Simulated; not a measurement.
# Cd2Ge2Li2, a composed functional: a self-consistent calculation at fixed positions

Program: an electronic-structure code (development build), plane waves with its own PAW datasets. The cell is a known structure type with other elements put in, at an estimated volume. It was generated, and needn't be a real material.

## Input

Lengths are in Å, energies in eV and positions fractional. Keys for the starting density, mixing and convergence are left out.

```yaml
crystal:
  lattice:
    - [4.420769, 0.0, 0.0]
    - [-2.210385, 3.828503, 0.0]
    - [0.0, 0.0, 7.182294]
  atoms:
    - { symbol: Cd, position: [0.3333, 0.6667, 0.059] }
    - { symbol: Cd, position: [0.6666, 0.3333, 0.559] }
    - { symbol: Ge, position: [0.3333, 0.6667, 0.444] }
    - { symbol: Ge, position: [0.6666, 0.3333, 0.944] }
    - { symbol: Li, position: [0.0, 0.0, 0.247] }
    - { symbol: Li, position: [0.0, 0.0, 0.747] }
kpoints:
  mp_grid: { grid: [3, 3, 2], shift: [0, 0, 0] }
magnetization:
  spin_polarized: false
scf:
  occupations: { method: fermi_dirac }
hamiltonian:
  pseudopotentials: { kind: paw }
  xc:
    exchange: pbe
    correlation: pbe
    exx: { coeff: 0.112, omega: 0.157 }
basis:
  ecutwfc: 420
```

## Result

The hybrid ran on the mesh above. Its free energy and density were then corrected to a 5×5×3 mesh, by adding the change that a PBE run showed between the two meshes.

- Free energy: -25512.9241 eV per cell, -4252.1540 eV per atom (its zero depends on the PAW datasets)
- Valence electrons: 74
- k-points at the start of the run: 8
- Spin: not polarised

Electrons near each atom are the smooth valence density's integral over a sphere (radii in Å: Cd 1.40, Ge 1.40, Li 1.40). The spheres may overlap, only waves up to 11 Å⁻¹ are summed, and the values aren't ionic charges.

| Atom | Electrons |
|---|---|
| Cd 1 | 18.82 |
| Cd 2 | 18.82 |
| Ge 3 | 12.88 |
| Ge 4 | 12.88 |
| Li 5 | 2.53 |
| Li 6 | 2.53 |

Long-wave Fourier components of the smooth valence density, as its integral over the cell times exp(-iG·r), in electrons:

| h k l | d, Å | Re | Im |
|---|---|---|---|
| 0 1 0 | 3.829 | -22.2 | 0.00 |
| 1 0 0 | 3.829 | -22.3 | -0.01 |
| 1 -1 0 | 3.829 | -22.3 | -0.01 |
| 0 0 2 | 3.591 | 34.2 | -6.61 |
| 0 1 1 | 3.378 | 15.2 | 6.61 |
| 0 1 -1 | 3.378 | -15.2 | 6.61 |
| 1 -1 1 | 3.378 | 15.2 | 6.61 |
| 1 -1 -1 | 3.378 | -15.2 | 6.61 |
| 1 0 1 | 3.378 | -15.2 | -6.61 |
| 1 0 -1 | 3.378 | 15.2 | -6.61 |
| 0 1 2 | 2.619 | -19.0 | 2.34 |
| 0 1 -2 | 2.619 | -19.0 | -2.34 |
| 1 0 2 | 2.619 | -19.0 | 2.34 |
| 1 0 -2 | 2.619 | -19.0 | -2.35 |

This state isn't known to be the ground state.
